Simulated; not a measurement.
# Os4Se8, a composed functional: a self-consistent calculation at fixed positions

Program: an electronic-structure code (development build), plane waves with its own PAW datasets. The cell is disordered. It was generated, and needn't be a real material.

## Input

Lengths are in Å, energies in eV and positions fractional. Keys for the starting density, mixing and convergence are left out.

```yaml
crystal:
  lattice:
    - [6.719647, 0.97357, -0.521375]
    - [0.40832, 8.092895, 0.227369]
    - [-0.564927, -1.049413, 5.635726]
  atoms:
    - { symbol: Os, position: [0.272883, 0.211825, 0.417353] }
    - { symbol: Os, position: [0.079703, 0.874823, 0.337699] }
    - { symbol: Os, position: [0.856876, 0.54079, 0.416025] }
    - { symbol: Os, position: [0.330326, 0.636825, 0.777713] }
    - { symbol: Se, position: [0.524428, 0.908023, 0.647874] }
    - { symbol: Se, position: [0.78274, 0.624696, 0.917484] }
    - { symbol: Se, position: [0.432446, 0.225914, 0.947024] }
    - { symbol: Se, position: [0.860965, 0.206403, 0.101426] }
    - { symbol: Se, position: [0.521689, 0.915966, 0.152578] }
    - { symbol: Se, position: [0.950655, 0.893674, 0.811063] }
    - { symbol: Se, position: [0.335814, 0.530558, 0.255074] }
    - { symbol: Se, position: [0.735952, 0.149161, 0.523568] }
kpoints:
  mp_grid: { grid: [3, 3, 3], shift: [0.5, 0.5, 0.5] }
magnetization:
  spin_polarized: false
scf:
  occupations: { method: fermi_dirac, width: 0.0167 }
  lower_state_search: "off"
hamiltonian:
  pseudopotentials: { kind: paw }
  xc: { exchange: r2scan, correlation: pbe }
basis:
  ecutwfc: 500
```

## Result

- Free energy: -89379.0858 eV per cell, -7448.2572 eV per atom (its zero depends on the PAW datasets)
- Energy extrapolated to zero smearing: -89379.0796 eV per cell
- Valence electrons: 192
- k-points at the start of the run: 14
- Spin: not polarised

Electrons near each atom are the smooth valence density's integral over a sphere (radii in Å: Os 1.40, Se 1.40). The spheres may overlap, only waves up to 11 Å⁻¹ are summed, and the values aren't ionic charges.

| Atom | Electrons |
|---|---|
| Os 1 | 14.15 |
| Os 2 | 14.14 |
| Os 3 | 14.10 |
| Os 4 | 14.14 |
| Se 5 | 14.70 |
| Se 6 | 14.72 |
| Se 7 | 14.69 |
| Se 8 | 14.67 |
| Se 9 | 14.67 |
| Se 10 | 14.73 |
| Se 11 | 14.69 |
| Se 12 | 14.70 |

Long-wave Fourier components of the smooth valence density, as its integral over the cell times exp(-iG·r), in electrons:

| h k l | d, Å | Re | Im |
|---|---|---|---|
| 0 1 0 | 7.894 | 17.1 | 8.00 |
| 1 0 0 | 6.585 | -12.3 | 8.07 |
| 0 0 1 | 5.601 | -0.48 | -7.58 |
| 1 1 0 | 5.522 | -2.64 | 15.6 |
| 0 1 -1 | 4.868 | 13.0 | -3.05 |
| 1 -1 0 | 4.692 | -5.79 | 2.57 |
| 1 0 -1 | 4.684 | 3.80 | 13.6 |
| 1 1 -1 | 4.491 | 9.29 | 3.63 |
| 0 1 1 | 4.318 | -22.4 | 9.54 |
| 0 2 0 | 3.947 | -2.47 | -15.5 |
| 1 0 1 | 3.944 | -17.7 | -0.24 |
| 1 -1 -1 | 3.685 | 7.33 | -6.27 |
| 1 2 0 | 3.661 | 9.49 | 6.14 |
| 1 1 1 | 3.541 | -7.16 | -1.83 |

This state isn't known to be the ground state.
